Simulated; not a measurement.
# CoO3Zr2, a composed functional: a self-consistent calculation at fixed positions

Program: an electronic-structure code (development build), plane waves with its own PAW datasets. The cell is a known structure type with other elements put in, at an estimated volume. It was generated, and needn't be a real material.

## Input

Lengths are in Å, energies in eV and positions fractional. Keys for the starting density, mixing and convergence are left out.

```yaml
crystal:
  lattice:
    - [2.258211, 2.129415, 0.0]
    - [2.258211, -2.129415, 0.0]
    - [1.434531, 0.0, -10.029348]
  atoms:
    - { symbol: Co, position: [0.702, 0.702, 0.495] }
    - { symbol: O, position: [0.183, 0.183, 0.503] }
    - { symbol: O, position: [0.837, 0.837, 0.323] }
    - { symbol: Zr, position: [0.312, 0.312, 0.273] }
    - { symbol: Zr, position: [0.182, 0.182, 0.719] }
    - { symbol: O, position: [0.718, 0.718, 0.662] }
kpoints:
  mp_grid: { grid: [6, 6, 2], shift: [0.0, 0.0, 0.5] }
magnetization:
  spin_polarized: false
scf:
  occupations: { method: methfessel_paxton, width: 0.0245 }
  lower_state_search: "off"
hamiltonian:
  pseudopotentials: { kind: paw }
  xc: { exchange: r2scan, correlation: pbesol }
basis:
  ecutwfc: 500
```

## Result

- Free energy: -15250.0929 eV per cell, -2541.6822 eV per atom (its zero depends on the PAW datasets)
- Energy extrapolated to zero smearing: -15250.0929 eV per cell
- Valence electrons: 59
- k-points at the start of the run: 21
- Spin: not polarised

Electrons near each atom are the smooth valence density's integral over a sphere (radii in Å: Co 1.39, O 0.95, Zr 1.40). The spheres may overlap, only waves up to 11 Å⁻¹ are summed, and the values aren't ionic charges.

| Atom | Electrons |
|---|---|
| Co 1 | 17.95 |
| O 2 | 5.74 |
| O 3 | 5.90 |
| Zr 4 | 10.17 |
| Zr 5 | 10.15 |
| O 6 | 5.92 |

Long-wave Fourier components of the smooth valence density, as its integral over the cell times exp(-iG·r), in electrons:

| h k l | d, Å | Re | Im |
|---|---|---|---|
| 0 0 1 | 10.029 | -31.6 | -0.76 |
| 0 0 2 | 5.015 | -1.94 | -0.64 |
| 0 0 3 | 3.343 | -1.88 | 0.89 |
| 0 1 0 | 3.084 | -0.25 | 5.34 |
| 1 0 0 | 3.084 | -0.25 | 5.34 |
| 0 1 1 | 3.032 | 1.20 | -8.16 |
| 1 0 1 | 3.032 | 1.20 | -8.16 |
| 0 1 -1 | 2.870 | 1.19 | -11.5 |
| 1 0 -1 | 2.870 | 1.19 | -11.5 |
| 0 1 2 | 2.749 | -3.38 | 13.4 |
| 1 0 2 | 2.749 | -3.38 | 13.4 |
| 0 1 -2 | 2.519 | -2.35 | 11.0 |
| 1 0 -2 | 2.519 | -2.35 | 11.0 |
| 0 0 4 | 2.507 | 19.5 | 1.27 |

This state isn't known to be the ground state.
